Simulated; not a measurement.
# Hf2V4, PBE: a self-consistent calculation at fixed positions

Program: an electronic-structure code (development build), plane waves with its own PAW datasets. The cell is a known structure type with other elements put in, at an estimated volume. It was generated, and needn't be a real material.

## Input

Lengths are in Å, energies in eV and positions fractional. Keys for the starting density, mixing and convergence are left out.

```yaml
crystal:
  lattice:
    - [0.0, 3.704623, 3.704623]
    - [3.704623, 0.0, 3.704623]
    - [3.704623, 3.704623, 0.0]
  atoms:
    - { symbol: Hf, position: [0.0, 0.0, 0.0] }
    - { symbol: Hf, position: [0.25, 0.25, 0.25] }
    - { symbol: V, position: [0.625, 0.625, 0.625] }
    - { symbol: V, position: [0.125, 0.625, 0.625] }
    - { symbol: V, position: [0.625, 0.625, 0.125] }
    - { symbol: V, position: [0.625, 0.125, 0.625] }
kpoints:
  mp_grid: { grid: [4, 4, 4], shift: [0.0, 0.0, 0.0] }
magnetization:
  spin_polarized: false
scf:
  occupations: { method: fermi_dirac }
  lower_state_search: "off"
hamiltonian:
  pseudopotentials: { kind: paw }
  xc: pbe
basis:
  ecutwfc: 420
```

## Result

- Free energy: -43092.3448 eV per cell, -7182.0575 eV per atom (its zero depends on the PAW datasets)
- Energy extrapolated to zero smearing: -43092.1109 eV per cell
- Valence electrons: 104
- k-points at the start of the run: 8
- Spin: not polarised

Electrons near each atom are the smooth valence density's integral over a sphere (radii in Å: Hf 1.40, V 1.40). The spheres may overlap, only waves up to 11 Å⁻¹ are summed, and the values aren't ionic charges.

| Atom | Electrons |
|---|---|
| Hf 1 | 23.97 |
| Hf 2 | 23.97 |
| V 3 | 12.37 |
| V 4 | 12.37 |
| V 5 | 12.37 |
| V 6 | 12.37 |

Long-wave Fourier components of the smooth valence density, as its integral over the cell times exp(-iG·r), in electrons:

| h k l | d, Å | Re | Im |
|---|---|---|---|
| 0 0 1 | 4.278 | 6.40 | -6.40 |
| 0 1 0 | 4.278 | 6.40 | -6.40 |
| 1 0 0 | 4.278 | 6.40 | -6.40 |
| 1 1 1 | 4.278 | 6.40 | 6.40 |
| 0 1 -1 | 2.620 | 31.5 | 0.00 |
| 1 0 -1 | 2.620 | 31.5 | 0.00 |
| 1 1 2 | 2.620 | 31.5 | 0.00 |
| 1 2 1 | 2.620 | 31.5 | 0.00 |
| 1 -1 0 | 2.620 | 31.5 | 0.00 |
| 2 1 1 | 2.620 | 31.5 | 0.00 |
| 0 1 2 | 2.234 | 22.7 | 22.7 |
| 0 2 1 | 2.234 | 22.7 | 22.7 |
| 1 0 2 | 2.234 | 22.7 | 22.7 |
| 1 1 -1 | 2.234 | 22.7 | -22.7 |

This state isn't known to be the ground state.
